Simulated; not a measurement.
# Zn2Cr4S8, r2SCAN: a self-consistent calculation at fixed positions

Program: an electronic-structure code (development build), plane waves with its own PAW datasets. The cell is a slab in vacuum. It was generated, and needn't be a real material.

## Input

Lengths are in Å, energies in eV and positions fractional. Keys for the starting density, mixing and convergence are left out.

```yaml
crystal:
  lattice:
    - [7.346932, 0.0, 0.0]
    - [3.788094, 6.007127, 0.0]
    - [0.0, 0.0, 22.08462284]
  atoms:
    - { symbol: Zn, position: [0.240567, 0.336125, 0.58618716] }
    - { symbol: Zn, position: [0.252741, 0.293325, 0.38488319] }
    - { symbol: Cr, position: [0.741598, 0.827631, 0.48656895] }
    - { symbol: Cr, position: [0.732301, 0.316565, 0.48641324] }
    - { symbol: Cr, position: [0.227215, 0.820727, 0.49100168] }
    - { symbol: Cr, position: [0.881589, 0.973191, 0.61511681] }
    - { symbol: S, position: [0.434153, 0.46734, 0.43273535] }
    - { symbol: S, position: [0.065189, 0.671402, 0.54798743] }
    - { symbol: S, position: [0.896196, 0.496295, 0.43036778] }
    - { symbol: S, position: [0.913952, 0.967798, 0.42945815] }
    - { symbol: S, position: [0.401976, 0.944444, 0.42879922] }
    - { symbol: S, position: [0.078769, 0.136247, 0.54389078] }
    - { symbol: S, position: [0.546972, 0.663728, 0.53943762] }
    - { symbol: S, position: [0.591591, 0.15518, 0.55493743] }
kpoints:
  mp_grid: { grid: [3, 3, 1], shift: [0.5, 0.5, 0.0] }
magnetization:
  spin_polarized: false
scf:
  occupations: { method: fermi_dirac }
  lower_state_search: "off"
hamiltonian:
  pseudopotentials: { kind: paw }
  xc: r2scan
efield:
  axis: 3
  dipole_correction: true
  amplitude: -0.053
basis:
  ecutwfc: 500
```

## Result

- Free energy: -27427.0771 eV per cell, -1959.0769 eV per atom (its zero depends on the PAW datasets)
- Energy extrapolated to zero smearing: -27426.7271 eV per cell
- Valence electrons: 128
- k-points at the start of the run: 5
- Spin: not polarised

Electrons near each atom are the smooth valence density's integral over a sphere (radii in Å: Zn 1.40, Cr 1.40, S 1.32). The spheres may overlap, only waves up to 11 Å⁻¹ are summed, and the values aren't ionic charges.

| Atom | Electrons |
|---|---|
| Zn 1 | 11.32 |
| Zn 2 | 11.05 |
| Cr 3 | 13.29 |
| Cr 4 | 13.44 |
| Cr 5 | 13.71 |
| Cr 6 | 13.07 |
| S 7 | 5.34 |
| S 8 | 5.54 |
| S 9 | 5.27 |
| S 10 | 5.33 |
| S 11 | 5.31 |
| S 12 | 5.37 |
| S 13 | 5.37 |
| S 14 | 5.49 |

Long-wave Fourier components of the smooth valence density, as its integral over the cell times exp(-iG·r), in electrons:

| h k l | d, Å | Re | Im |
|---|---|---|---|
| 0 0 1 | 22.085 | -115 | 1.03 |
| 0 0 2 | 11.042 | 82.0 | -1.05 |
| 0 0 3 | 7.362 | -42.4 | -0.34 |
| 1 1 0 | 6.321 | 3.16 | 14.8 |
| 1 0 0 | 6.215 | 8.86 | 0.10 |
| 1 1 1 | 6.077 | -13.1 | -4.64 |
| 1 1 -1 | 6.077 | 3.25 | -16.9 |
| 0 1 0 | 6.007 | 10.7 | -4.07 |
| 1 0 1 | 5.982 | -11.8 | 4.62 |
| 1 0 -1 | 5.982 | -1.26 | -8.50 |
| 0 1 1 | 5.796 | -10.9 | 8.02 |
| 0 1 -1 | 5.796 | -6.92 | -6.13 |
| 0 0 4 | 5.521 | 10.7 | 2.88 |
| 1 1 2 | 5.486 | 22.3 | -6.96 |

This state isn't known to be the ground state.
